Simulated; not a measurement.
# Mg2Sb2Eu, PBE +U: a self-consistent calculation at fixed positions

Program: an electronic-structure code (development build), plane waves with its own PAW datasets. The cell is strained, with displaced atoms. It was generated, and needn't be a real material.

## Input

Lengths are in Å, energies in eV and positions fractional. Keys for the starting density, mixing and convergence are left out.

```yaml
crystal:
  lattice:
    - [4.672478, -0.002778, 0.004798]
    - [-2.338645, 4.048093, -0.003937]
    - [0.007894, -0.002922, 7.697016]
  atoms:
    - { symbol: Mg, position: [0.297246, 0.639785, 0.612026] }
    - { symbol: Mg, position: [0.706391, 0.344749, 0.362999] }
    - { symbol: Sb, position: [0.659012, 0.350824, 0.786942] }
    - { symbol: Sb, position: [0.334673, 0.678308, 0.269598] }
    - { symbol: Eu, position: [0.950202, 0.981911, 0.998338] }
kpoints:
  mp_grid: { grid: [5, 5, 3], shift: [0.0, 0.0, 0.5] }
magnetization:
  spin_polarized: true
scf:
  occupations: { method: methfessel_paxton, width: 0.033 }
hamiltonian:
  pseudopotentials: { kind: paw }
  xc: pbe
  hubbard:
    projectors: all-electron-ortho-atomic
    sites: [{ species: Eu, l: f, u_eff: 4.08 }]
basis:
  ecutwfc: 420
```

## Result

- Free energy: -25586.0253 eV per cell, -5117.2051 eV per atom (its zero depends on the PAW datasets)
- Energy extrapolated to zero smearing: -25586.0253 eV per cell
- Valence electrons: 67
- k-points at the start of the run: 38
- Spin: collinear
- Total spin moment of the cell: about 7.0 μB

Electrons near each atom are the smooth valence density's integral over a sphere (radii in Å: Mg 1.40, Sb 1.40, Eu 1.40). The spheres may overlap, only waves up to 11 Å⁻¹ are summed, and the values aren't ionic charges. The spin moments are the program's own, from other spheres that don't overlap.

| Atom | Electrons | Spin moment, μB |
|---|---|---|
| Mg 1 | 8.91 | -0.01 |
| Mg 2 | 8.93 | 0.00 |
| Sb 3 | 13.25 | -0.03 |
| Sb 4 | 13.34 | -0.02 |
| Eu 5 | 14.87 | 6.88 |

Eigenvalues of the Hubbard occupation matrices (spin up; spin down):

- Eu 5 4f: 0.99 0.99 0.99 0.99 0.99 0.99 0.99; 0.00 0.00 0.00 0.00 0.00 0.00 0.00

Long-wave Fourier components of the smooth valence density, as its integral over the cell times exp(-iG·r), in electrons:

| h k l | d, Å | Re | Im |
|---|---|---|---|
| 0 0 1 | 7.697 | 3.65 | -1.08 |
| 1 -1 0 | 4.049 | -7.74 | 1.84 |
| 0 1 0 | 4.047 | -8.89 | 1.98 |
| 1 0 0 | 4.045 | -4.55 | 3.53 |
| 0 0 2 | 3.849 | -8.17 | 7.71 |
| 1 -1 1 | 3.586 | 26.4 | 1.13 |
| 0 1 -1 | 3.583 | 8.15 | -0.87 |
| 1 0 1 | 3.582 | 6.12 | 7.32 |
| 0 1 1 | 3.581 | 25.3 | -3.39 |
| 1 -1 -1 | 3.580 | 7.99 | -5.31 |
| 1 0 -1 | 3.578 | 20.0 | 7.30 |
| 1 -1 2 | 2.792 | 28.8 | 0.77 |
| 1 0 2 | 2.790 | 2.45 | -1.27 |
| 0 1 -2 | 2.790 | 5.01 | 3.90 |

This state isn't known to be the ground state.
